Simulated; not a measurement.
# Tl2Ge4Pr4, PBE +U: a self-consistent calculation at fixed positions

Program: an electronic-structure code (development build), plane waves with its own PAW datasets. The cell is a known structure type with other elements put in, then strained and with its atoms displaced. It was generated, and needn't be a real material.

## Input

Lengths are in Å, energies in eV and positions fractional. Keys for the starting density, mixing and convergence are left out.

```yaml
crystal:
  lattice:
    - [7.789485, -0.165428, 0.100066]
    - [-0.165428, 8.092392, 0.174915]
    - [0.05775, 0.100948, 4.418648]
  atoms:
    - { symbol: Tl, position: [0.997845, 0.026384, 0.028001] }
    - { symbol: Tl, position: [0.499064, 0.517107, 0.983388] }
    - { symbol: Ge, position: [0.398145, 0.86747, 0.99308] }
    - { symbol: Ge, position: [0.111547, 0.367183, 0.983892] }
    - { symbol: Ge, position: [0.667392, 0.130458, 0.971911] }
    - { symbol: Ge, position: [0.871831, 0.616316, 0.026496] }
    - { symbol: Pr, position: [0.162697, 0.674592, 0.507289], spin: 2.0 }
    - { symbol: Pr, position: [0.336936, 0.156716, 0.480908], spin: 2.0 }
    - { symbol: Pr, position: [0.795466, 0.326897, 0.432313], spin: 2.0 }
    - { symbol: Pr, position: [0.693475, 0.798311, 0.511002], spin: 2.0 }
kpoints:
  mp_grid: { grid: [3, 3, 4], shift: [0.5, 0.0, 0.0] }
magnetization:
  spin_polarized: true
scf:
  occupations: { method: fermi_dirac }
  lower_state_search: full
hamiltonian:
  pseudopotentials: { kind: paw }
  xc: pbe
  hubbard:
    projectors: all-electron-ortho-atomic
    sites: [{ species: Pr, l: f, u_eff: 6.8 }]
basis:
  ecutwfc: 420
```

## Result

- Free energy: -67808.8925 eV per cell, -6780.8892 eV per atom (its zero depends on the PAW datasets)
- Energy extrapolated to zero smearing: -67808.8012 eV per cell
- Valence electrons: 134
- k-points at the start of the run: 19
- Spin: collinear
- Total spin moment of the cell: about 0.0 μB

Electrons near each atom are the smooth valence density's integral over a sphere (radii in Å: Tl 1.40, Ge 1.40, Pr 1.40). The spheres may overlap, only waves up to 11 Å⁻¹ are summed, and the values aren't ionic charges. The spin moments are the program's own, from other spheres that don't overlap.

| Atom | Electrons | Spin moment, μB |
|---|---|---|
| Tl 1 | 11.32 | 0.00 |
| Tl 2 | 11.30 | 0.00 |
| Ge 3 | 12.82 | 0.00 |
| Ge 4 | 12.82 | 0.00 |
| Ge 5 | 12.93 | -0.01 |
| Ge 6 | 12.94 | 0.00 |
| Pr 7 | 10.32 | -2.05 |
| Pr 8 | 10.26 | 2.06 |
| Pr 9 | 10.40 | 1.99 |
| Pr 10 | 10.34 | -2.02 |

Long-wave Fourier components of the smooth valence density, as its integral over the cell times exp(-iG·r), in electrons:

| h k l | d, Å | Re | Im |
|---|---|---|---|
| 0 1 0 | 8.081 | -1.69 | -0.11 |
| 1 0 0 | 7.782 | 1.37 | 6.81 |
| 1 -1 0 | 5.729 | -11.7 | 2.78 |
| 1 1 0 | 5.490 | -8.52 | -5.11 |
| 0 0 1 | 4.414 | 31.9 | -2.41 |
| 0 2 0 | 4.040 | -2.83 | -7.43 |
| 0 1 1 | 3.950 | -2.18 | -1.91 |
| 2 0 0 | 3.891 | -2.46 | 0.70 |
| 1 0 1 | 3.885 | 4.95 | -1.82 |
| 0 1 -1 | 3.802 | 0.99 | -3.42 |
| 1 0 -1 | 3.795 | -0.44 | 7.32 |
| 1 -2 0 | 3.650 | -9.59 | 0.86 |
| 2 -1 0 | 3.566 | 9.33 | -1.27 |
| 1 1 1 | 3.527 | -1.00 | -6.48 |

This state isn't known to be the ground state. An open f shell has many self-consistent states, and a run often ends in a higher one.
